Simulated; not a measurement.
# YOs2Si2, r2SCAN: a self-consistent calculation at fixed positions

Program: an electronic-structure code (development build), plane waves with its own PAW datasets. The cell is a known structure type with other elements put in, at an estimated volume. It was generated, and needn't be a real material.

## Input

Lengths are in Å, energies in eV and positions fractional. Keys for the starting density, mixing and convergence are left out.

```yaml
crystal:
  lattice:
    - [0.0, 4.120883, 0.0]
    - [4.120883, 0.0, 0.0]
    - [2.060442, 2.060442, -4.916089]
  atoms:
    - { symbol: "Y", position: [0.0, 0.0, 0.0] }
    - { symbol: Os, position: [0.75, 0.25, 0.5] }
    - { symbol: Os, position: [0.25, 0.75, 0.5] }
    - { symbol: Si, position: [0.375, 0.375, 0.25] }
    - { symbol: Si, position: [0.625, 0.625, 0.75] }
kpoints:
  mp_grid: { grid: [5, 5, 4], shift: [0.5, 0.5, 0.5] }
magnetization:
  spin_polarized: false
scf:
  occupations: { method: cold, width: 0.0211 }
  lower_state_search: "off"
hamiltonian:
  pseudopotentials: { kind: paw }
  xc: r2scan
basis:
  ecutwfc: 500
```

## Result

- Free energy: -27937.0250 eV per cell, -5587.4050 eV per atom (its zero depends on the PAW datasets)
- Energy extrapolated to zero smearing: -27937.0250 eV per cell
- Valence electrons: 51
- k-points at the start of the run: 30
- Spin: not polarised

Electrons near each atom are the smooth valence density's integral over a sphere (radii in Å: Y 1.40, Os 1.40, Si 1.40). The spheres may overlap, only waves up to 11 Å⁻¹ are summed, and the values aren't ionic charges.

| Atom | Electrons |
|---|---|
| Y 1 | 8.83 |
| Os 2 | 15.17 |
| Os 3 | 15.17 |
| Si 4 | 4.12 |
| Si 5 | 4.12 |

Long-wave Fourier components of the smooth valence density, as its integral over the cell times exp(-iG·r), in electrons:

| h k l | d, Å | Re | Im |
|---|---|---|---|
| 0 0 1 | 4.916 | -17.8 | 0.00 |
| 0 1 0 | 3.801 | 4.04 | 0.00 |
| 0 1 1 | 3.801 | 4.04 | 0.00 |
| 1 0 0 | 3.801 | 4.04 | 0.00 |
| 1 0 1 | 3.801 | 4.04 | 0.00 |
| 1 1 1 | 2.914 | -10.7 | 0.00 |
| 1 -1 0 | 2.914 | -10.7 | 0.00 |
| 0 1 2 | 2.565 | 5.16 | 0.00 |
| 0 1 -1 | 2.565 | 5.16 | 0.00 |
| 1 0 2 | 2.565 | 5.16 | 0.00 |
| 1 0 -1 | 2.565 | 5.16 | 0.00 |
| 1 1 0 | 2.507 | 18.8 | 0.00 |
| 1 -1 1 | 2.507 | 18.8 | 0.00 |
| 1 -1 -1 | 2.507 | 18.8 | 0.00 |

This state isn't known to be the ground state.
